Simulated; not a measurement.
# BaCr, HSE06: a self-consistent calculation at fixed positions

Program: an electronic-structure code (development build), plane waves with its own PAW datasets. The cell is a known structure type with other elements put in, at an estimated volume. It was generated, and needn't be a real material.

## Input

Lengths are in Å, energies in eV and positions fractional. Keys for the starting density, mixing and convergence are left out.

```yaml
crystal:
  lattice:
    - [0.0, 2.87722097, 2.87722097]
    - [2.87722097, 0.0, 2.87722097]
    - [2.87722097, 2.87722097, 0.0]
  atoms:
    - { symbol: Ba, position: [0.0, 0.0, 0.0], spin: 0.0 }
    - { symbol: Cr, position: [0.5, 0.5, 0.5], spin: 3.0 }
kpoints:
  mp_grid: { grid: [3, 3, 3], shift: [0, 0, 0] }
magnetization:
  spin_polarized: true
scf:
  occupations: { method: fermi_dirac }
hamiltonian:
  pseudopotentials: { kind: paw }
  xc: hse06
basis:
  ecutwfc: 420
```

## Result

The hybrid ran on the mesh above. Its free energy and density were then corrected to a 5×5×5 mesh, by adding the change that a PBE run showed between the two meshes.

- Free energy: -9327.9170 eV per cell, -4663.9585 eV per atom (its zero depends on the PAW datasets)
- Valence electrons: 24
- k-points at the start of the run: 4
- Spin: collinear
- Total spin moment of the cell: about 4.0 μB

Electrons near each atom are the smooth valence density's integral over a sphere (radii in Å: Ba 1.40, Cr 1.40). The spheres may overlap, only waves up to 11 Å⁻¹ are summed, and the values aren't ionic charges. The spin moments are the program's own, from other spheres that don't overlap.

| Atom | Electrons | Spin moment, μB |
|---|---|---|
| Ba 1 | 7.63 | -0.01 |
| Cr 2 | 13.28 | 3.94 |

Long-wave Fourier components of the smooth valence density, as its integral over the cell times exp(-iG·r), in electrons:

| h k l | d, Å | Re | Im |
|---|---|---|---|
| 0 0 1 | 3.322 | -6.00 | 0.00 |
| 0 1 0 | 3.322 | -6.00 | 0.00 |
| 1 0 0 | 3.322 | -6.00 | 0.00 |
| 1 1 1 | 3.322 | -6.00 | 0.00 |
| 0 1 1 | 2.877 | 12.2 | 0.00 |
| 1 0 1 | 2.877 | 12.2 | 0.00 |
| 1 1 0 | 2.877 | 12.2 | 0.00 |
| 0 1 -1 | 2.034 | 7.90 | 0.00 |
| 1 0 -1 | 2.034 | 7.90 | 0.00 |
| 1 1 2 | 2.034 | 7.90 | 0.00 |
| 1 2 1 | 2.034 | 7.90 | 0.00 |
| 1 -1 0 | 2.034 | 7.90 | 0.00 |
| 2 1 1 | 2.034 | 7.90 | 0.00 |
| 0 1 2 | 1.735 | -5.44 | 0.00 |

This state isn't known to be the ground state.
